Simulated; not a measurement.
# S6P2Tl2, r2SCAN: a self-consistent calculation at fixed positions

Program: an electronic-structure code (development build), plane waves with its own PAW datasets. The cell is strained, with displaced atoms. It was generated, and needn't be a real material. It carries a charge of -2 e.

## Input

Lengths are in Å, energies in eV and positions fractional. Keys for the starting density, mixing and convergence are left out.

```yaml
crystal:
  lattice:
    - [0.011475, 6.939326, 0.009769]
    - [4.024945, -3.456668, 4.581802]
    - [4.011354, 3.469874, -4.559757]
  atoms:
    - { symbol: S, position: [0.486252, 0.297114, 0.321633] }
    - { symbol: S, position: [0.496287, 0.688886, 0.703096] }
    - { symbol: P, position: [0.342811, 0.34296, 0.659885] }
    - { symbol: P, position: [0.658048, 0.662732, 0.346646] }
    - { symbol: Tl, position: [0.994748, 0.724875, 0.733945] }
    - { symbol: Tl, position: [0.010273, 0.268283, 0.271787] }
    - { symbol: S, position: [0.466219, 0.229204, 0.772635] }
    - { symbol: S, position: [0.969566, 0.208967, 0.77753] }
    - { symbol: S, position: [0.53135, 0.778515, 0.231668] }
    - { symbol: S, position: [0.024761, 0.794634, 0.223213] }
kpoints:
  mp_grid: { grid: [3, 3, 3], shift: [0.5, 0.0, 0.0] }
magnetization:
  spin_polarized: false
scf:
  occupations: { method: fermi_dirac }
  lower_state_search: "off"
hamiltonian:
  pseudopotentials: { kind: paw }
  xc: r2scan
total_charge: -2
basis:
  ecutwfc: 500
```

## Result

- Free energy: -29860.9838 eV per cell, -2986.0984 eV per atom (its zero depends on the PAW datasets)
- Energy extrapolated to zero smearing: -29860.9283 eV per cell
- Valence electrons: 74
- k-points at the start of the run: 14
- Spin: not polarised

Electrons near each atom are the smooth valence density's integral over a sphere (radii in Å: S 1.32, P 1.39, Tl 1.40). The spheres may overlap, only waves up to 11 Å⁻¹ are summed, and the values aren't ionic charges.

| Atom | Electrons |
|---|---|
| S 1 | 5.65 |
| S 2 | 5.64 |
| P 3 | 5.83 |
| P 4 | 5.54 |
| Tl 5 | 11.19 |
| Tl 6 | 11.19 |
| S 7 | 5.59 |
| S 8 | 5.43 |
| S 9 | 5.53 |
| S 10 | 5.47 |

Long-wave Fourier components of the smooth valence density, as the integral over the cell of the density times exp(-iG·r), in electrons:

| h k l | d, Å | Re | Im |
|---|---|---|---|
| 0 1 0 | 6.055 | -6.09 | -0.19 |
| 0 0 1 | 6.022 | -7.36 | 0.34 |
| 1 0 0 | 5.537 | 7.62 | -0.76 |
| 1 -1 1 | 5.522 | 7.87 | -0.54 |
| 1 0 1 | 5.261 | 7.29 | -0.09 |
| 1 -1 0 | 5.244 | 9.82 | 0.25 |
| 0 1 -1 | 4.576 | 9.04 | 1.96 |
| 0 1 1 | 4.018 | -2.29 | -0.44 |
| 2 -1 1 | 3.470 | 13.3 | -1.71 |
| 1 1 0 | 3.462 | -2.21 | 0.23 |
| 1 -2 1 | 3.450 | -3.15 | -0.17 |
| 1 0 -1 | 3.445 | -0.17 | 0.29 |
| 1 -1 2 | 3.443 | -3.11 | -0.15 |
| 1 1 1 | 3.261 | -11.7 | 0.59 |

This state isn't known to be the ground state.
